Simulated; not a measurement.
# FeAlF5, r2SCAN +U: a self-consistent calculation at fixed positions

Program: an electronic-structure code (development build), plane waves with its own PAW datasets. The cell is strained, with displaced atoms. It was generated, and needn't be a real material.

## Input

Lengths are in Å, energies in eV and positions fractional. Keys for the starting density, mixing and convergence are left out.

```yaml
crystal:
  lattice:
    - [-0.006601, 0.003696, 3.586189]
    - [3.728936, -3.112017, 1.78298]
    - [3.750446, 3.129873, -1.796765]
  atoms:
    - { symbol: Fe, position: [0.991344, 0.999299, 0.001822] }
    - { symbol: Al, position: [0.003958, 0.494067, 0.498826] }
    - { symbol: F, position: [0.984315, 0.747022, 0.743129] }
    - { symbol: F, position: [0.997617, 0.258456, 0.250422] }
    - { symbol: F, position: [0.503943, 0.498398, 0.499352] }
    - { symbol: F, position: [0.712753, 0.791696, 0.212452] }
    - { symbol: F, position: [0.291998, 0.209108, 0.787582] }
kpoints:
  mp_grid: { grid: [6, 4, 4], shift: [0.0, 0.0, 0.5] }
magnetization:
  spin_polarized: true
scf:
  occupations: { method: gaussian, width: 0.0164 }
hamiltonian:
  pseudopotentials: { kind: paw }
  xc: r2scan
  hubbard:
    projectors: all-electron-ortho-atomic
    sites: [{ species: Fe, l: d, u_eff: 6.01 }]
basis:
  ecutwfc: 500
```

## Result

- Free energy: -9082.3384 eV per cell, -1297.4769 eV per atom (its zero depends on the PAW datasets)
- Energy extrapolated to zero smearing: -9082.3384 eV per cell
- Valence electrons: 54
- k-points at the start of the run: 48
- Spin: collinear
- Total spin moment of the cell: about 4.0 μB

Electrons near each atom are the smooth valence density's integral over a sphere (radii in Å: Fe 1.40, Al 1.40, F 0.96). The spheres may overlap, only waves up to 11 Å⁻¹ are summed, and the values aren't ionic charges. The spin moments are the program's own, from other spheres that don't overlap.

| Atom | Electrons | Spin moment, μB |
|---|---|---|
| Fe 1 | 15.30 | 3.40 |
| Al 2 | 4.53 | 0.00 |
| F 3 | 6.82 | 0.03 |
| F 4 | 6.83 | 0.03 |
| F 5 | 6.86 | 0.00 |
| F 6 | 6.80 | 0.03 |
| F 7 | 6.81 | 0.03 |

Eigenvalues of the Hubbard occupation matrices (spin up; spin down):

- Fe 1 3d: 0.99 1.00 1.00 1.00 1.00; 0.02 0.03 0.03 0.08 0.99

Long-wave Fourier components of the smooth valence density, as its integral over the cell times exp(-iG·r), in electrons:

| h k l | d, Å | Re | Im |
|---|---|---|---|
| 0 0 1 | 4.805 | 8.46 | -0.19 |
| 0 1 0 | 4.783 | 8.58 | -0.04 |
| 0 1 1 | 3.740 | 19.2 | -0.03 |
| 1 0 -1 | 3.238 | 5.63 | 0.80 |
| 1 1 0 | 3.229 | 4.53 | 0.76 |
| 0 1 -1 | 3.123 | 18.8 | -0.17 |
| 1 0 0 | 3.113 | 14.7 | 1.43 |
| 1 1 -1 | 3.107 | 14.7 | 1.18 |
| 0 0 2 | 2.403 | -3.37 | -0.57 |
| 1 0 -2 | 2.397 | -6.50 | 0.80 |
| 1 -1 -1 | 2.393 | -6.92 | 0.30 |
| 1 1 1 | 2.391 | -6.42 | 0.00 |
| 0 2 0 | 2.391 | -3.13 | 0.57 |
| 1 2 0 | 2.383 | -6.82 | 0.50 |

This state isn't known to be the ground state.
